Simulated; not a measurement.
# C3SeNSiOH9, a composed functional: a self-consistent calculation at fixed positions

Program: an electronic-structure code (development build), plane waves with its own PAW datasets. The system is an isolated atom, molecule or cluster in a periodic box.

## Input

Lengths are in Å, energies in eV and positions fractional. Keys for the starting density, mixing and convergence are left out.

```yaml
crystal:
  lattice:
    - [14.74712, 0.0, 0.0]
    - [0.0, 12.4548, 0.0]
    - [0.0, 0.0, 12.657441]
  atoms:
    - { symbol: C, position: [0.350846283, 0.602617174, 0.613767846] }
    - { symbol: Se, position: [0.38826149, 0.591931582, 0.463219273] }
    - { symbol: C, position: [0.406400877, 0.436985464, 0.462804951] }
    - { symbol: "N", position: [0.469916968, 0.393629251, 0.512847758] }
    - { symbol: C, position: [0.531767382, 0.440432059, 0.584934651] }
    - { symbol: Si, position: [0.62906878, 0.503907783, 0.508243595] }
    - { symbol: O, position: [0.349598723, 0.375864093, 0.393449141] }
    - { symbol: H, position: [0.292454528, 0.6537189, 0.617884025] }
    - { symbol: H, position: [0.40324694, 0.638509127, 0.65926271] }
    - { symbol: H, position: [0.332373226, 0.52317871, 0.641776686] }
    - { symbol: H, position: [0.561881446, 0.381681373, 0.638318304] }
    - { symbol: H, position: [0.500077838, 0.503018085, 0.633020411] }
    - { symbol: H, position: [0.602960294, 0.606347838, 0.474146737] }
    - { symbol: H, position: [0.707545472, 0.504740286, 0.571815969] }
    - { symbol: H, position: [0.64664558, 0.437192112, 0.416740438] }
    - { symbol: H, position: [0.389238228, 0.3462811, 0.34073729] }
kpoints:
  mp_grid: { grid: [1, 1, 1], shift: [0.0, 0.0, 0.0] }
magnetization:
  spin_polarized: false
scf:
  occupations: { method: fermi_dirac }
  lower_state_search: "off"
hamiltonian:
  pseudopotentials: { kind: paw }
  xc: { exchange: r2scan, correlation: pbesol }
basis:
  ecutwfc: 500
```

## Result

- Free energy: -7982.6595 eV per cell, -498.9162 eV per atom (its zero depends on the PAW datasets)
- Energy extrapolated to zero smearing: -7982.6595 eV per cell
- Valence electrons: 52
- k-points at the start of the run: 1
- Spin: not polarised

Electrons near each atom are the smooth valence density's integral over a sphere (radii in Å: C 1.06, Se 1.40, N 1.02, Si 1.40, O 0.95, H 0.66). The spheres may overlap, only waves up to 11 Å⁻¹ are summed, and the values aren't ionic charges.

| Atom | Electrons |
|---|---|
| C 1 | 4.47 |
| Se 2 | 15.29 |
| C 3 | 4.83 |
| N 4 | 5.56 |
| C 5 | 4.70 |
| Si 6 | 4.32 |
| O 7 | 5.97 |
| H 8 | 0.90 |
| H 9 | 0.92 |
| H 10 | 0.88 |
| H 11 | 0.89 |
| H 12 | 0.88 |
| H 13 | 0.79 |
| H 14 | 0.79 |
| H 15 | 0.76 |
| H 16 | 1.07 |

Long-wave Fourier components of the smooth valence density, as its integral over the cell times exp(-iG·r), in electrons:

| h k l | d, Å | Re | Im |
|---|---|---|---|
| 1 0 0 | 14.747 | -38.1 | -18.0 |
| 0 0 1 | 12.657 | -44.9 | -0.49 |
| 0 1 0 | 12.455 | -42.0 | 1.31 |
| 1 0 1 | 9.605 | 30.0 | 14.9 |
| 1 0 -1 | 9.605 | 36.3 | 15.0 |
| 1 1 0 | 9.515 | 34.6 | 13.3 |
| 1 -1 0 | 9.515 | 27.2 | 13.0 |
| 0 1 1 | 8.878 | 33.6 | -1.68 |
| 0 1 -1 | 8.878 | 39.4 | -1.45 |
| 1 1 1 | 7.606 | -27.0 | -6.86 |
| 1 1 -1 | 7.606 | -33.8 | -14.8 |
| 1 -1 1 | 7.606 | -22.2 | -14.4 |
| 1 -1 -1 | 7.606 | -25.3 | -8.01 |
| 2 0 0 | 7.374 | 8.39 | 24.0 |

This state isn't known to be the ground state.
